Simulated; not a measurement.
# Ru2Si2Gd2, a composed functional: a self-consistent calculation at fixed positions

Program: an electronic-structure code (development build), plane waves with its own PAW datasets. The cell matches entry 1536480 of the Crystallography Open Database, at 1.000 times its volume per atom.

## Input

Lengths are in Å, energies in eV and positions fractional. Keys for the starting density, mixing and convergence are left out.

```yaml
crystal:
  lattice:
    - [4.17271043, 0.0, 0.0]
    - [0.0, 4.17271043, 0.0]
    - [0.0, 0.0, 6.58554299]
  atoms:
    - { symbol: Ru, position: [0.75, 0.25, 0.0] }
    - { symbol: Ru, position: [0.25, 0.75, 0.0] }
    - { symbol: Si, position: [0.25, 0.25, 0.175] }
    - { symbol: Si, position: [0.75, 0.75, 0.825] }
    - { symbol: Gd, position: [0.25, 0.25, 0.679] }
    - { symbol: Gd, position: [0.75, 0.75, 0.321] }
kpoints:
  mp_grid: { grid: [4, 4, 3], shift: [0.5, 0.5, 0.0] }
magnetization:
  spin_polarized: false
scf:
  occupations: { method: methfessel_paxton, width: 0.0262 }
  lower_state_search: "off"
hamiltonian:
  pseudopotentials: { kind: paw }
  xc: { exchange: { b88: 0.79, slater: 0.21 }, correlation: pbe }
basis:
  ecutwfc: 420
```

## Result

- Free energy: -31554.4199 eV per cell, -5259.0700 eV per atom (its zero depends on the PAW datasets)
- Energy extrapolated to zero smearing: -31554.4186 eV per cell
- Valence electrons: 76
- k-points at the start of the run: 6
- Spin: not polarised

Electrons near each atom are the smooth valence density's integral over a sphere (radii in Å: Ru 1.40, Si 1.40, Gd 1.40). The spheres may overlap, only waves up to 11 Å⁻¹ are summed, and the values aren't ionic charges.

| Atom | Electrons |
|---|---|
| Ru 1 | 15.56 |
| Ru 2 | 15.56 |
| Si 3 | 3.90 |
| Si 4 | 3.90 |
| Gd 5 | 15.92 |
| Gd 6 | 15.92 |

Long-wave Fourier components of the smooth valence density, as its integral over the cell times exp(-iG·r), in electrons:

| h k l | d, Å | Re | Im |
|---|---|---|---|
| 0 0 1 | 6.585 | 18.0 | 0.00 |
| 0 1 1 | 3.525 | 18.7 | 0.00 |
| 0 1 -1 | 3.525 | -18.7 | 0.00 |
| 1 0 1 | 3.525 | 18.7 | 0.00 |
| 1 0 -1 | 3.525 | -18.7 | 0.00 |
| 0 0 2 | 3.293 | 4.86 | 0.00 |
| 1 1 0 | 2.951 | -3.77 | 0.00 |
| 1 -1 0 | 2.951 | 3.77 | 0.00 |
| 1 1 1 | 2.693 | 24.9 | 0.00 |
| 1 1 -1 | 2.693 | 24.9 | 0.00 |
| 1 -1 1 | 2.693 | -24.9 | 0.00 |
| 1 -1 -1 | 2.693 | -24.9 | 0.00 |
| 0 1 2 | 2.585 | -15.2 | 0.00 |
| 0 1 -2 | 2.585 | 15.2 | 0.00 |

This state isn't known to be the ground state.
